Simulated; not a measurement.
# IrBaO3, PBE: a self-consistent calculation at fixed positions

Program: an electronic-structure code (development build), plane waves with its own PAW datasets. The cell is strained, with displaced atoms. It was generated, and needn't be a real material.

## Input

Lengths are in Å, energies in eV and positions fractional. Keys for the starting density, mixing and convergence are left out.

```yaml
crystal:
  lattice:
    - [4.04069, -0.020897, -0.047099]
    - [-0.020897, 4.216662, -0.075681]
    - [-0.047099, -0.075681, 4.219652]
  atoms:
    - { symbol: Ir, position: [0.995172, 0.998724, 0.986843] }
    - { symbol: Ba, position: [0.494454, 0.501421, 0.495676] }
    - { symbol: O, position: [0.499613, 0.99107, 0.999317] }
    - { symbol: O, position: [0.987804, 0.488338, 0.000514] }
    - { symbol: O, position: [0.993484, 0.993141, 0.489097] }
kpoints:
  mp_grid: { grid: [5, 4, 4], shift: [0.0, 0.5, 0.5] }
magnetization:
  spin_polarized: false
scf:
  occupations: { method: fermi_dirac }
  lower_state_search: "off"
hamiltonian:
  pseudopotentials: { kind: paw }
  xc: pbe
basis:
  ecutwfc: 420
```

## Result

- Free energy: -19586.9804 eV per cell, -3917.3961 eV per atom (its zero depends on the PAW datasets)
- Energy extrapolated to zero smearing: -19586.9079 eV per cell
- Valence electrons: 45
- k-points at the start of the run: 40
- Spin: not polarised

Electrons near each atom are the smooth valence density's integral over a sphere (radii in Å: Ir 1.40, Ba 1.40, O 0.95). The spheres may overlap, only waves up to 11 Å⁻¹ are summed, and the values aren't ionic charges.

| Atom | Electrons |
|---|---|
| Ir 1 | 15.99 |
| Ba 2 | 7.37 |
| O 3 | 5.66 |
| O 4 | 5.62 |
| O 5 | 5.62 |

Long-wave Fourier components of the smooth valence density, as the integral over the cell of the density times exp(-iG·r), in electrons:

| h k l | d, Å | Re | Im |
|---|---|---|---|
| 0 0 1 | 4.217 | 12.1 | 0.53 |
| 0 1 0 | 4.214 | 12.2 | 0.29 |
| 1 0 0 | 4.040 | 12.1 | 0.78 |
| 0 1 -1 | 3.036 | 8.80 | -0.88 |
| 1 0 -1 | 2.951 | 8.46 | 0.00 |
| 1 -1 0 | 2.932 | 8.40 | 0.57 |
| 0 1 1 | 2.929 | 8.33 | 0.39 |
| 1 1 0 | 2.901 | 8.29 | -0.11 |
| 1 0 1 | 2.884 | 8.12 | 1.07 |
| 1 1 -1 | 2.438 | -5.65 | -1.21 |
| 1 -1 1 | 2.417 | -5.66 | 0.62 |
| 1 -1 -1 | 2.398 | -5.57 | -0.04 |
| 1 1 1 | 2.345 | -5.38 | -0.52 |
| 0 0 2 | 2.108 | 16.9 | 1.54 |

This state isn't known to be the ground state.
